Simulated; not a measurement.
# Fe4O4Ag2, PBE: a self-consistent calculation at fixed positions

Program: an electronic-structure code (development build), plane waves with its own PAW datasets. The cell is a known structure type with other elements put in, then strained and with its atoms displaced. It was generated, and needn't be a real material.

## Input

Lengths are in Å, energies in eV and positions fractional. Keys for the starting density, mixing and convergence are left out.

```yaml
crystal:
  lattice:
    - [2.479223, 3.804253, 2.846528]
    - [5.331861, 0.013612, -0.021401]
    - [-2.459718, 3.807023, -2.867094]
  atoms:
    - { symbol: Fe, position: [0.009885, 0.497733, 0.495396] }
    - { symbol: Fe, position: [0.999018, 0.003172, 0.507247] }
    - { symbol: O, position: [0.643886, 0.859769, 0.738871] }
    - { symbol: O, position: [0.250617, 0.633028, 0.146978] }
    - { symbol: O, position: [0.360193, 0.136041, 0.251772] }
    - { symbol: O, position: [0.751572, 0.368, 0.865413] }
    - { symbol: Ag, position: [0.38181, 0.74039, 0.86826] }
    - { symbol: Ag, position: [0.624501, 0.254506, 0.13025] }
    - { symbol: Fe, position: [0.50043, 0.994161, 0.501594] }
    - { symbol: Fe, position: [0.998915, 0.500745, 0.004905] }
kpoints:
  mp_grid: { grid: [4, 5, 4], shift: [0.0, 0.5, 0.5] }
magnetization:
  spin_polarized: false
scf:
  occupations: { method: fermi_dirac }
  lower_state_search: "off"
hamiltonian:
  pseudopotentials: { kind: paw }
  xc: pbe
basis:
  ecutwfc: 420
```

## Result

- Free energy: -35361.5164 eV per cell, -3536.1516 eV per atom (its zero depends on the PAW datasets)
- Energy extrapolated to zero smearing: -35361.2136 eV per cell
- Valence electrons: 126
- k-points at the start of the run: 40
- Spin: not polarised

Electrons near each atom are the smooth valence density's integral over a sphere (radii in Å: Fe 1.40, O 0.95, Ag 1.40). The spheres may overlap, only waves up to 11 Å⁻¹ are summed, and the values aren't ionic charges.

| Atom | Electrons |
|---|---|
| Fe 1 | 16.24 |
| Fe 2 | 16.13 |
| O 3 | 5.79 |
| O 4 | 5.77 |
| O 5 | 5.78 |
| O 6 | 5.80 |
| Ag 7 | 18.44 |
| Ag 8 | 18.49 |
| Fe 9 | 16.41 |
| Fe 10 | 16.30 |

Long-wave Fourier components of the smooth valence density, as its integral over the cell times exp(-iG·r), in electrons:

| h k l | d, Å | Re | Im |
|---|---|---|---|
| 0 0 1 | 4.591 | 0.28 | -0.23 |
| 1 0 0 | 4.568 | -1.98 | -0.11 |
| 1 1 0 | 4.369 | -7.25 | -0.19 |
| 0 1 -1 | 4.350 | -7.84 | -1.76 |
| 0 1 0 | 4.048 | -1.60 | 0.18 |
| 1 0 1 | 3.806 | -14.5 | 0.67 |
| 1 1 -1 | 3.765 | -0.42 | -1.27 |
| 1 0 -1 | 2.867 | -11.0 | 1.46 |
| 1 1 1 | 2.783 | 32.0 | 0.65 |
| 1 -1 1 | 2.762 | -31.4 | 0.07 |
| 0 1 -2 | 2.677 | 12.7 | 1.28 |
| 2 1 0 | 2.676 | -12.7 | 1.70 |
| 1 2 -1 | 2.659 | 11.5 | 1.82 |
| 0 1 1 | 2.469 | -41.2 | 0.56 |

This state isn't known to be the ground state.
